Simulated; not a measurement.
# Nd2Ti2S2O5, r2SCAN: a self-consistent calculation at fixed positions

Program: an electronic-structure code (development build), plane waves with its own PAW datasets. The cell is a slab in vacuum. It was generated, and needn't be a real material.

## Input

Lengths are in Å, energies in eV and positions fractional. Keys for the starting density, mixing and convergence are left out.

```yaml
crystal:
  lattice:
    - [3.827431, 0.0, 0.0]
    - [1.83472, -11.643872, 0.0]
    - [0.0, 0.0, 20.5518724]
  atoms:
    - { symbol: Nd, position: [0.290919, 0.366909, 0.50233319] }
    - { symbol: Nd, position: [0.626899, 0.696384, 0.55520468] }
    - { symbol: Ti, position: [0.0995, 0.847713, 0.44847485] }
    - { symbol: Ti, position: [0.950543, 0.160455, 0.41358762] }
    - { symbol: S, position: [0.174866, 0.617198, 0.47066597] }
    - { symbol: S, position: [0.729061, 0.45712, 0.58641238] }
    - { symbol: O, position: [0.602362, 0.827068, 0.44857931] }
    - { symbol: O, position: [0.071534, 0.854565, 0.54043598] }
    - { symbol: O, position: [0.345196, 0.219299, 0.42048494] }
    - { symbol: O, position: [0.903877, 0.22868, 0.51096748] }
    - { symbol: O, position: [0.002662, 0.99761, 0.44262494] }
kpoints:
  mp_grid: { grid: [5, 2, 1], shift: [0.0, 0.5, 0.0] }
magnetization:
  spin_polarized: false
scf:
  occupations: { method: fermi_dirac }
hamiltonian:
  pseudopotentials: { kind: paw }
  xc: r2scan
efield:
  axis: 3
  dipole_correction: true
basis:
  ecutwfc: 500
```

## Result

- Free energy: -24360.0329 eV per cell, -2214.5484 eV per atom (its zero depends on the PAW datasets)
- Energy extrapolated to zero smearing: -24359.6299 eV per cell
- Valence electrons: 94
- k-points at the start of the run: 5
- Spin: not polarised

Electrons near each atom are the smooth valence density's integral over a sphere (radii in Å: Nd 1.40, Ti 1.40, S 1.32, O 0.95). The spheres may overlap, only waves up to 11 Å⁻¹ are summed, and the values aren't ionic charges.

| Atom | Electrons |
|---|---|
| Nd 1 | 11.44 |
| Nd 2 | 11.43 |
| Ti 3 | 12.01 |
| Ti 4 | 11.27 |
| S 5 | 5.37 |
| S 6 | 5.30 |
| O 7 | 5.72 |
| O 8 | 5.58 |
| O 9 | 5.73 |
| O 10 | 5.52 |
| O 11 | 5.71 |

Long-wave Fourier components of the smooth valence density, as the integral over the cell of the density times exp(-iG·r), in electrons:

| h k l | d, Å | Re | Im |
|---|---|---|---|
| 0 0 1 | 20.552 | -87.1 | -7.88 |
| 0 1 0 | 11.644 | 4.07 | 2.96 |
| 0 0 2 | 10.276 | 68.6 | 13.8 |
| 0 1 1 | 10.131 | -9.45 | -14.8 |
| 0 1 -1 | 10.131 | 2.60 | 7.67 |
| 0 1 2 | 7.705 | 11.4 | 24.0 |
| 0 1 -2 | 7.705 | -8.37 | -14.4 |
| 0 0 3 | 6.851 | -43.6 | -16.5 |
| 0 1 3 | 5.904 | -8.89 | -27.7 |
| 0 1 -3 | 5.904 | 11.8 | 16.6 |
| 0 2 0 | 5.822 | -21.8 | 8.72 |
| 0 2 1 | 5.601 | 18.0 | -5.92 |
| 0 2 -1 | 5.601 | 23.1 | -12.8 |
| 0 0 4 | 5.138 | 18.7 | 15.4 |

This state isn't known to be the ground state. Spin polarisation was switched off, and a magnetic state may lie much lower.
